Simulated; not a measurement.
# S2B2Si, PBE: a self-consistent calculation at fixed positions

Program: an electronic-structure code (development build), plane waves with its own PAW datasets. The cell is a crystal's, with a point defect. It was generated, and needn't be a real material.

## Input

Lengths are in Å, energies in eV and positions fractional. Keys for the starting density, mixing and convergence are left out.

```yaml
crystal:
  lattice:
    - [1.713947, 2.979527, 0.007837]
    - [-1.740168, 2.994666, 0.036781]
    - [-0.043852, 0.039029, 5.234674]
  atoms:
    - { symbol: S, position: [0.319267, 0.322792, 0.261065] }
    - { symbol: S, position: [0.669771, 0.650927, 0.724276] }
    - { symbol: B, position: [0.999057, 0.081139, 0.994419] }
    - { symbol: B, position: [0.983357, 0.026245, 0.509258] }
    - { symbol: Si, position: [0.273488, 0.409409, 0.794264] }
kpoints:
  mp_grid: { grid: [6, 6, 4], shift: [0.0, 0.0, 0.0] }
magnetization:
  spin_polarized: false
scf:
  occupations: { method: fermi_dirac }
  lower_state_search: "off"
hamiltonian:
  pseudopotentials: { kind: paw }
  xc: pbe
basis:
  ecutwfc: 420
```

## Result

- Free energy: -2742.5029 eV per cell, -548.5006 eV per atom (its zero depends on the PAW datasets)
- Energy extrapolated to zero smearing: -2742.4712 eV per cell
- Valence electrons: 22
- k-points at the start of the run: 76
- Spin: not polarised

Electrons near each atom are the smooth valence density's integral over a sphere (radii in Å: S 1.32, B 1.15, Si 1.40). The spheres may overlap, only waves up to 11 Å⁻¹ are summed, and the values aren't ionic charges.

| Atom | Electrons |
|---|---|
| S 1 | 5.36 |
| S 2 | 6.39 |
| B 3 | 2.74 |
| B 4 | 2.61 |
| Si 5 | 5.18 |

Long-wave Fourier components of the smooth valence density, as its integral over the cell times exp(-iG·r), in electrons:

| h k l | d, Å | Re | Im |
|---|---|---|---|
| 0 0 1 | 5.234 | -0.29 | 2.75 |
| 0 1 0 | 3.001 | -1.14 | -1.57 |
| 1 1 0 | 2.987 | -0.73 | -0.06 |
| 1 0 0 | 2.979 | 0.19 | -0.97 |
| 0 1 1 | 2.628 | -2.98 | -1.34 |
| 0 0 2 | 2.617 | -2.47 | 0.03 |
| 1 1 1 | 2.611 | 2.77 | 0.19 |
| 1 0 -1 | 2.597 | 3.02 | -0.43 |
| 1 0 1 | 2.581 | -2.55 | -0.43 |
| 0 1 -1 | 2.579 | 2.88 | 0.16 |
| 1 1 -1 | 2.578 | -2.65 | -0.34 |
| 0 1 2 | 1.994 | 2.12 | -0.14 |
| 1 1 2 | 1.983 | 1.38 | -0.18 |
| 1 0 -2 | 1.973 | 1.13 | -0.01 |

This state isn't known to be the ground state.
